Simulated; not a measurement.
# In2CaZn2, a composed functional: a self-consistent calculation at fixed positions

Program: an electronic-structure code (development build), plane waves with its own PAW datasets. The cell is a known structure type with other elements put in, at an estimated volume. It was generated, and needn't be a real material.

## Input

Lengths are in Å, energies in eV and positions fractional. Keys for the starting density, mixing and convergence are left out.

```yaml
crystal:
  lattice:
    - [4.282206, 0.0, 0.0]
    - [-2.141103, 3.708501, 0.0]
    - [0.0, 0.0, 7.212461]
  atoms:
    - { symbol: In, position: [0.3333, 0.6667, 0.2583] }
    - { symbol: In, position: [0.6667, 0.3333, 0.7417] }
    - { symbol: Ca, position: [0.0, 0.0, 0.0] }
    - { symbol: Zn, position: [0.3333, 0.6667, 0.6303] }
    - { symbol: Zn, position: [0.6667, 0.3333, 0.3697] }
kpoints:
  mp_grid: { grid: [3, 3, 2], shift: [0, 0, 0] }
magnetization:
  spin_polarized: false
scf:
  occupations: { method: gaussian, width: 0.1268 }
hamiltonian:
  pseudopotentials: { kind: paw }
  xc: { exchange: pbesol, correlation: pbesol, exx: { coeff: 0.198 } }
basis:
  ecutwfc: 420
```

## Result

The hybrid ran on the mesh above. Its free energy and density were then corrected to a 5×5×3 mesh, by adding the change that a PBEsol run showed between the two meshes.

- Free energy: -19466.7889 eV per cell, -3893.3578 eV per atom (its zero depends on the PAW datasets)
- Valence electrons: 60
- k-points at the start of the run: 8
- Spin: not polarised

Electrons near each atom are the smooth valence density's integral over a sphere (radii in Å: In 1.40, Ca 1.40, Zn 1.40). The spheres may overlap, only waves up to 11 Å⁻¹ are summed, and the values aren't ionic charges.

| Atom | Electrons |
|---|---|
| In 1 | 11.68 |
| In 2 | 11.68 |
| Ca 3 | 8.46 |
| Zn 4 | 11.32 |
| Zn 5 | 11.32 |

Long-wave Fourier components of the smooth valence density, as its integral over the cell times exp(-iG·r), in electrons:

| h k l | d, Å | Re | Im |
|---|---|---|---|
| 0 0 1 | 7.213 | -7.73 | 0.00 |
| 0 1 0 | 3.708 | -11.7 | 0.00 |
| 1 0 0 | 3.708 | -11.7 | 0.00 |
| 1 -1 0 | 3.708 | -11.7 | 0.00 |
| 0 0 2 | 3.606 | -12.2 | 0.00 |
| 0 1 1 | 3.298 | 15.3 | 0.00 |
| 0 1 -1 | 3.298 | 9.49 | 0.00 |
| 1 0 1 | 3.298 | 9.49 | 0.00 |
| 1 0 -1 | 3.298 | 15.3 | 0.00 |
| 1 -1 1 | 3.298 | 15.3 | 0.00 |
| 1 -1 -1 | 3.298 | 9.51 | 0.00 |
| 0 1 2 | 2.585 | 24.0 | 0.00 |
| 0 1 -2 | 2.585 | -0.24 | 0.00 |
| 1 0 2 | 2.585 | -0.24 | 0.00 |

This state isn't known to be the ground state.
